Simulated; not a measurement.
# Ta6Pb2, r2SCAN: a self-consistent calculation at fixed positions

Program: an electronic-structure code (development build), plane waves with its own PAW datasets. The cell is a known structure type with other elements put in, at an estimated volume. It was generated, and needn't be a real material.

## Input

Lengths are in Å, energies in eV and positions fractional. Keys for the starting density, mixing and convergence are left out.

```yaml
crystal:
  lattice:
    - [5.239809, 0.0, 0.0]
    - [0.0, 5.239809, 0.0]
    - [0.0, 0.0, 5.239809]
  atoms:
    - { symbol: Ta, position: [0.25, 0.0, 0.5] }
    - { symbol: Ta, position: [0.5, 0.75, 0.0] }
    - { symbol: Ta, position: [0.75, 0.0, 0.5] }
    - { symbol: Ta, position: [0.5, 0.25, 0.0] }
    - { symbol: Ta, position: [0.0, 0.5, 0.75] }
    - { symbol: Ta, position: [0.0, 0.5, 0.25] }
    - { symbol: Pb, position: [0.0, 0.0, 0.0] }
    - { symbol: Pb, position: [0.5, 0.5, 0.5] }
kpoints:
  mp_grid: { grid: [4, 4, 4], shift: [0.0, 0.0, 0.0] }
magnetization:
  spin_polarized: false
scf:
  occupations: { method: fermi_dirac, width: 0.0489 }
  lower_state_search: "off"
hamiltonian:
  pseudopotentials: { kind: paw }
  xc: r2scan
basis:
  ecutwfc: 500
```

## Result

- Free energy: -83505.6847 eV per cell, -10438.2106 eV per atom (its zero depends on the PAW datasets)
- Energy extrapolated to zero smearing: -83505.6590 eV per cell
- Valence electrons: 106
- k-points at the start of the run: 10
- Spin: not polarised

Electrons near each atom are the smooth valence density's integral over a sphere (radii in Å: Ta 1.40, Pb 1.40). The spheres may overlap, only waves up to 11 Å⁻¹ are summed, and the values aren't ionic charges.

| Atom | Electrons |
|---|---|
| Ta 1 | 11.38 |
| Ta 2 | 11.38 |
| Ta 3 | 11.38 |
| Ta 4 | 11.38 |
| Ta 5 | 11.38 |
| Ta 6 | 11.38 |
| Pb 7 | 12.54 |
| Pb 8 | 12.54 |

Long-wave Fourier components of the smooth valence density, as its integral over the cell times exp(-iG·r), in electrons:

| h k l | d, Å | Re | Im |
|---|---|---|---|
| 0 1 1 | 3.705 | 1.73 | 0.00 |
| 0 1 -1 | 3.705 | 1.73 | 0.00 |
| 1 0 1 | 3.705 | 1.73 | 0.00 |
| 1 0 -1 | 3.705 | 1.73 | 0.00 |
| 1 1 0 | 3.705 | 1.73 | 0.00 |
| 1 -1 0 | 3.705 | 1.73 | 0.00 |
| 0 0 2 | 2.620 | 24.0 | 0.00 |
| 0 2 0 | 2.620 | 24.0 | 0.00 |
| 2 0 0 | 2.620 | 24.0 | 0.00 |
| 0 1 2 | 2.343 | 18.3 | 0.00 |
| 0 1 -2 | 2.343 | 18.3 | 0.00 |
| 0 2 1 | 2.343 | -18.3 | 0.00 |
| 0 2 -1 | 2.343 | -18.3 | 0.00 |
| 1 0 2 | 2.343 | -18.3 | 0.00 |

This state isn't known to be the ground state.
